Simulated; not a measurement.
# S2Cl2Cu2, a composed functional: a self-consistent calculation at fixed positions

Program: an electronic-structure code (development build), plane waves with its own PAW datasets. The cell is a known structure type with other elements put in, at an estimated volume. It was generated, and needn't be a real material.

## Input

Lengths are in Å, energies in eV and positions fractional. Keys for the starting density, mixing and convergence are left out.

```yaml
crystal:
  lattice:
    - [2.102628, 3.449139, 0.0]
    - [2.102628, -3.449139, 0.0]
    - [0.0, 0.0, -8.275862]
  atoms:
    - { symbol: S, position: [0.8, 0.2, 0.75] }
    - { symbol: S, position: [0.2, 0.8, 0.25] }
    - { symbol: Cl, position: [0.0, 0.0, 0.0] }
    - { symbol: Cl, position: [0.0, 0.0, 0.5] }
    - { symbol: Cu, position: [0.46, 0.54, 0.75], spin: 1.0 }
    - { symbol: Cu, position: [0.54, 0.46, 0.25], spin: 1.0 }
kpoints:
  mp_grid: { grid: [3, 3, 1], shift: [0, 0, 0] }
magnetization:
  spin_polarized: true
scf:
  occupations: { method: fermi_dirac }
hamiltonian:
  pseudopotentials: { kind: paw }
  xc: { preset: r2scan0, exx: 0.135 }
basis:
  ecutwfc: 500
```

## Result

The hybrid ran on the mesh above. Its free energy and density were then corrected to a 5×5×2 mesh, by adding the change that an r2SCAN run showed between the two meshes.

- Free energy: -17237.6091 eV per cell, -2872.9348 eV per atom (its zero depends on the PAW datasets)
- Valence electrons: 64
- k-points at the start of the run: 4
- Spin: collinear, with every site's spin moment under 0.01 μB

Electrons near each atom are the smooth valence density's integral over a sphere (radii in Å: S 1.32, Cl 1.28, Cu 1.40). The spheres may overlap, only waves up to 11 Å⁻¹ are summed, and the values aren't ionic charges.

| Atom | Electrons |
|---|---|
| S 1 | 5.25 |
| S 2 | 5.25 |
| Cl 3 | 6.10 |
| Cl 4 | 6.10 |
| Cu 5 | 18.39 |
| Cu 6 | 18.39 |

Long-wave Fourier components of the smooth valence density, as its integral over the cell times exp(-iG·r), in electrons:

| h k l | d, Å | Re | Im |
|---|---|---|---|
| 0 0 2 | 4.138 | -30.7 | 0.00 |
| 1 0 0 | 3.591 | -19.7 | 0.00 |
| 0 1 0 | 3.591 | -19.7 | 0.00 |
| 1 -1 0 | 3.449 | 30.0 | 0.00 |
| 1 0 1 | 3.294 | 2.02 | 0.00 |
| 1 0 -1 | 3.294 | -2.02 | 0.00 |
| 0 1 1 | 3.294 | -2.02 | 0.00 |
| 0 1 -1 | 3.294 | 2.02 | 0.00 |
| 1 -1 1 | 3.184 | -17.6 | 0.00 |
| 1 -1 -1 | 3.184 | 17.6 | 0.00 |
| 1 0 2 | 2.712 | 31.6 | 0.00 |
| 1 0 -2 | 2.712 | 31.6 | 0.00 |
| 0 1 2 | 2.712 | 31.6 | 0.00 |
| 0 1 -2 | 2.712 | 31.6 | 0.00 |

This state isn't known to be the ground state.
